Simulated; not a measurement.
# Ni2Pr2, r2SCAN +U: a self-consistent calculation at fixed positions

Program: an electronic-structure code (development build), plane waves with its own PAW datasets. The cell matches entry 1534001 of the Crystallography Open Database, at 1.024 times its volume per atom.

## Input

Lengths are in Å, energies in eV and positions fractional. Keys for the starting density, mixing and convergence are left out.

```yaml
crystal:
  lattice:
    - [3.861748, 0.0, 0.0]
    - [1.930874, -5.314226, 0.0]
    - [0.0, 0.0, -4.404411]
  atoms:
    - { symbol: Ni, position: [0.0724, 0.8552, 0.25] }
    - { symbol: Ni, position: [0.9276, 0.1448, 0.75] }
    - { symbol: Pr, position: [0.36178, 0.27644, 0.25] }
    - { symbol: Pr, position: [0.63822, 0.72356, 0.75] }
kpoints:
  mp_grid: { grid: [5, 4, 4], shift: [0.0, 0.0, 0.5] }
magnetization:
  spin_polarized: false
scf:
  occupations: { method: fermi_dirac }
hamiltonian:
  pseudopotentials: { kind: paw }
  xc: r2scan
  hubbard:
    projectors: all-electron-ortho-atomic
    sites:
      - { species: Ni, l: d, u_eff: 6.21 }
      - { species: Pr, l: f, u_eff: 6.78 }
basis:
  ecutwfc: 500
```

## Result

- Free energy: -25578.7204 eV per cell, -6394.6801 eV per atom (its zero depends on the PAW datasets)
- Energy extrapolated to zero smearing: -25578.6732 eV per cell
- Valence electrons: 62
- k-points at the start of the run: 22
- Spin: not polarised

Electrons near each atom are the smooth valence density's integral over a sphere (radii in Å: Ni 1.38, Pr 1.40). The spheres may overlap, only waves up to 11 Å⁻¹ are summed, and the values aren't ionic charges.

| Atom | Electrons |
|---|---|
| Ni 1 | 17.71 |
| Ni 2 | 17.71 |
| Pr 3 | 10.35 |
| Pr 4 | 10.35 |

Eigenvalues of the Hubbard occupation matrices (for one spin):

- Ni 1 3d: 0.88 0.90 0.93 0.93 0.93
- Ni 2 3d: 0.88 0.90 0.93 0.93 0.93
- Pr 3 4f: 0.00 0.00 0.00 0.01 0.01 0.01 1.00
- Pr 4 4f: 0.00 0.00 0.00 0.01 0.01 0.01 1.00

Long-wave Fourier components of the smooth valence density, as its integral over the cell times exp(-iG·r), in electrons:

| h k l | d, Å | Re | Im |
|---|---|---|---|
| 0 1 0 | 5.314 | 17.1 | 0.00 |
| 1 0 0 | 3.630 | 17.8 | 0.00 |
| 1 1 0 | 3.630 | 17.8 | 0.00 |
| 0 1 1 | 3.391 | 10.2 | 0.00 |
| 0 1 -1 | 3.391 | -10.2 | 0.00 |
| 1 0 1 | 2.801 | -19.3 | 0.00 |
| 1 0 -1 | 2.801 | 19.3 | 0.00 |
| 1 1 1 | 2.801 | 19.3 | 0.00 |
| 1 1 -1 | 2.801 | -19.3 | 0.00 |
| 0 2 0 | 2.657 | -15.2 | 0.00 |
| 1 2 0 | 2.611 | 12.9 | 0.00 |
| 1 -1 0 | 2.611 | 12.9 | 0.00 |
| 0 2 1 | 2.275 | 24.8 | 0.00 |
| 0 2 -1 | 2.275 | -24.8 | 0.00 |

This state isn't known to be the ground state.
